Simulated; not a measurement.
# CaSe, PBE with spin-orbit coupling: a self-consistent calculation at fixed positions

Program: an electronic-structure code (development build), plane waves with its own PAW datasets. The cell is a known structure type with other elements put in, then strained and with its atoms displaced. It was generated, and needn't be a real material.

## Input

Lengths are in Å, energies in eV and positions fractional. Keys for the starting density, mixing and convergence are left out.

```yaml
crystal:
  lattice:
    - [0.010232, 2.986401, 2.982503]
    - [2.912213, 0.04654, 2.946195]
    - [2.920521, 2.958401, 0.038232]
  atoms:
    - { symbol: Ca, position: [0.039831, 0.052922, 0.953497] }
    - { symbol: Se, position: [0.459164, 0.474875, 0.499286] }
kpoints:
  mp_grid: { grid: [5, 5, 5], shift: [0.0, 0.5, 0.5] }
magnetization:
  noncollinear: true
  spin_orbit: true
scf:
  occupations: { method: cold, width: 0.0877 }
hamiltonian:
  pseudopotentials: { kind: paw_fr }
  xc: pbe
basis:
  ecutwfc: 420
```

## Result

- Free energy: -7289.6681 eV per cell, -3644.8340 eV per atom (its zero depends on the PAW datasets)
- Energy extrapolated to zero smearing: -7289.6681 eV per cell
- Valence electrons: 26
- k-points at the start of the run: 63
- Spin: spinor wavefunctions, with every site's spin moment under 0.01 μB

Electrons near each atom are the smooth valence density's integral over a sphere (radii in Å: Ca 1.40, Se 1.40). The spheres may overlap, only waves up to 11 Å⁻¹ are summed, and the values aren't ionic charges.

| Atom | Electrons |
|---|---|
| Ca 1 | 8.57 |
| Se 2 | 15.21 |

Long-wave Fourier components of the smooth valence density, as its integral over the cell times exp(-iG·r), in electrons:

| h k l | d, Å | Re | Im |
|---|---|---|---|
| 1 1 1 | 3.425 | -4.90 | -6.66 |
| 1 0 0 | 3.409 | -5.47 | -4.57 |
| 0 0 1 | 3.367 | -5.90 | 1.73 |
| 0 1 0 | 3.354 | -5.81 | -3.87 |
| 1 0 1 | 2.948 | 16.0 | 3.04 |
| 1 1 0 | 2.945 | 14.5 | 1.36 |
| 0 1 1 | 2.911 | 16.1 | 1.52 |
| 2 1 1 | 2.110 | 9.69 | 3.12 |
| 1 1 2 | 2.078 | 11.1 | 3.32 |
| 1 2 1 | 2.071 | 9.77 | 2.18 |
| 1 0 -1 | 2.070 | 11.0 | 0.07 |
| 1 -1 0 | 2.065 | 11.7 | 1.10 |
| 0 1 -1 | 2.058 | 10.9 | -0.95 |
| 2 1 2 | 1.791 | -2.41 | -5.09 |

This state isn't known to be the ground state.
